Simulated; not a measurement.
# CrCl2, PBEsol: a self-consistent calculation at fixed positions

Program: an electronic-structure code (development build), plane waves with its own PAW datasets. The cell is a known structure type with other elements put in, at an estimated volume. It was generated, and needn't be a real material.

## Input

Lengths are in Å, energies in eV and positions fractional. Keys for the starting density, mixing and convergence are left out.

```yaml
crystal:
  lattice:
    - [1.03849333, -3.4581966, 0.0]
    - [0.0, 1.88502383, -3.07966126]
    - [6.27716167, 0.0, 0.0]
  atoms:
    - { symbol: Cr, position: [0.0, 0.0, 0.0] }
    - { symbol: Cl, position: [0.5, 0.75, 0.75] }
    - { symbol: Cl, position: [0.5, 0.25, 0.25] }
kpoints:
  mp_grid: { grid: [6, 6, 3], shift: [0.5, 0.0, 0.5] }
magnetization:
  spin_polarized: false
scf:
  occupations: { method: fermi_dirac, width: 0.0229 }
  lower_state_search: "off"
hamiltonian:
  pseudopotentials: { kind: paw }
  xc: pbesol
basis:
  ecutwfc: 420
```

## Result

- Free energy: -5471.4022 eV per cell, -1823.8007 eV per atom (its zero depends on the PAW datasets)
- Energy extrapolated to zero smearing: -5471.3936 eV per cell
- Valence electrons: 28
- k-points at the start of the run: 33
- Spin: not polarised

Electrons near each atom are the smooth valence density's integral over a sphere (radii in Å: Cr 1.40, Cl 1.28). The spheres may overlap, only waves up to 11 Å⁻¹ are summed, and the values aren't ionic charges.

| Atom | Electrons |
|---|---|
| Cr 1 | 12.93 |
| Cl 2 | 6.16 |
| Cl 3 | 6.16 |

Long-wave Fourier components of the smooth valence density, as the integral over the cell of the density times exp(-iG·r), in electrons:

| h k l | d, Å | Re | Im |
|---|---|---|---|
| 0 0 1 | 5.921 | 12.3 | 0.00 |
| 1 0 1 | 3.080 | 9.46 | 0.00 |
| 1 -1 0 | 3.080 | 9.46 | 0.00 |
| 0 1 0 | 3.080 | 9.46 | 0.00 |
| 0 0 2 | 2.960 | 2.45 | 0.00 |
| 1 0 0 | 2.950 | 2.48 | 0.00 |
| 1 -1 1 | 2.950 | 2.47 | 0.00 |
| 0 1 1 | 2.950 | 2.47 | 0.00 |
| 1 0 2 | 2.557 | 13.6 | 0.00 |
| 1 -1 -1 | 2.557 | 13.6 | 0.00 |
| 0 1 -1 | 2.557 | 13.6 | 0.00 |
| 0 1 2 | 2.347 | 7.70 | 0.00 |
| 1 0 -1 | 2.347 | 7.70 | 0.00 |
| 1 -1 2 | 2.347 | 7.70 | 0.00 |

This state isn't known to be the ground state. Spin polarisation was switched off, and a magnetic state may lie much lower.
